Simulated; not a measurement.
# CdRb2Se2F6, r2SCAN with spin-orbit coupling: a self-consistent calculation at fixed positions

Program: an electronic-structure code (development build), plane waves with its own PAW datasets. The cell is a known structure type with other elements put in, at an estimated volume. It was generated, and needn't be a real material.

## Input

Lengths are in Å, energies in eV and positions fractional. Keys for the starting density, mixing and convergence are left out.

```yaml
crystal:
  lattice:
    - [5.889846, 0.0, 0.0]
    - [-2.944923, 5.10076, 0.0]
    - [-2.944923, 1.700253, 6.715272]
  atoms:
    - { symbol: Cd, position: [0.0, 0.0, 0.0] }
    - { symbol: Rb, position: [0.8038, 0.1962, 0.4113] }
    - { symbol: Rb, position: [0.1962, 0.8038, 0.5887] }
    - { symbol: Se, position: [0.62695, 0.37305, 0.88075] }
    - { symbol: Se, position: [0.37305, 0.62695, 0.11925] }
    - { symbol: F, position: [0.74441, 0.25559, 0.77203] }
    - { symbol: F, position: [0.74441, 0.71679, 0.77203] }
    - { symbol: F, position: [0.28321, 0.25559, 0.77203] }
    - { symbol: F, position: [0.25559, 0.74441, 0.22797] }
    - { symbol: F, position: [0.71679, 0.74441, 0.22797] }
    - { symbol: F, position: [0.25559, 0.28321, 0.22797] }
kpoints:
  mp_grid: { grid: [4, 4, 3], shift: [0.0, 0.0, 0.0] }
magnetization:
  noncollinear: true
  spin_orbit: true
scf:
  occupations: { method: gaussian, width: 0.0126 }
hamiltonian:
  pseudopotentials: { kind: paw_fr }
  xc: r2scan
basis:
  ecutwfc: 500
```

## Result

- Free energy: -30605.7460 eV per cell, -2782.3405 eV per atom (its zero depends on the PAW datasets)
- Energy extrapolated to zero smearing: -30605.7454 eV per cell
- Valence electrons: 112
- k-points at the start of the run: 17
- Spin: spinor wavefunctions, with every site's spin moment under 0.01 μB

Electrons near each atom are the smooth valence density's integral over a sphere (radii in Å: Cd 1.40, Rb 1.40, Se 1.40, F 0.96). The spheres may overlap, only waves up to 11 Å⁻¹ are summed, and the values aren't ionic charges.

| Atom | Electrons |
|---|---|
| Cd 1 | 18.63 |
| Rb 2 | 7.45 |
| Rb 3 | 7.45 |
| Se 4 | 16.65 |
| Se 5 | 16.65 |
| F 6 | 6.82 |
| F 7 | 6.82 |
| F 8 | 6.82 |
| F 9 | 6.82 |
| F 10 | 6.82 |
| F 11 | 6.82 |

Long-wave Fourier components of the smooth valence density, as its integral over the cell times exp(-iG·r), in electrons:

| h k l | d, Å | Re | Im |
|---|---|---|---|
| 0 0 1 | 6.715 | 32.8 | 0.00 |
| 1 0 0 | 4.945 | -1.12 | 0.00 |
| 0 1 0 | 4.945 | -1.12 | 0.00 |
| 1 -1 -1 | 4.945 | -1.15 | 0.00 |
| 1 0 -1 | 4.551 | 18.5 | 0.00 |
| 0 1 1 | 4.551 | 18.5 | 0.00 |
| 1 -1 0 | 4.551 | 18.4 | 0.00 |
| 1 0 1 | 3.584 | -18.8 | 0.00 |
| 0 1 -1 | 3.584 | -18.8 | 0.00 |
| 1 -1 -2 | 3.584 | -18.8 | 0.00 |
| 0 0 2 | 3.358 | -12.4 | 0.00 |
| 1 0 -2 | 3.162 | 43.0 | 0.00 |
| 0 1 2 | 3.162 | 43.0 | 0.00 |
| 1 -1 1 | 3.162 | 43.0 | 0.00 |

A later search on this cell and these settings reached a state 20 meV per atom lower, so the state above isn't the ground state.
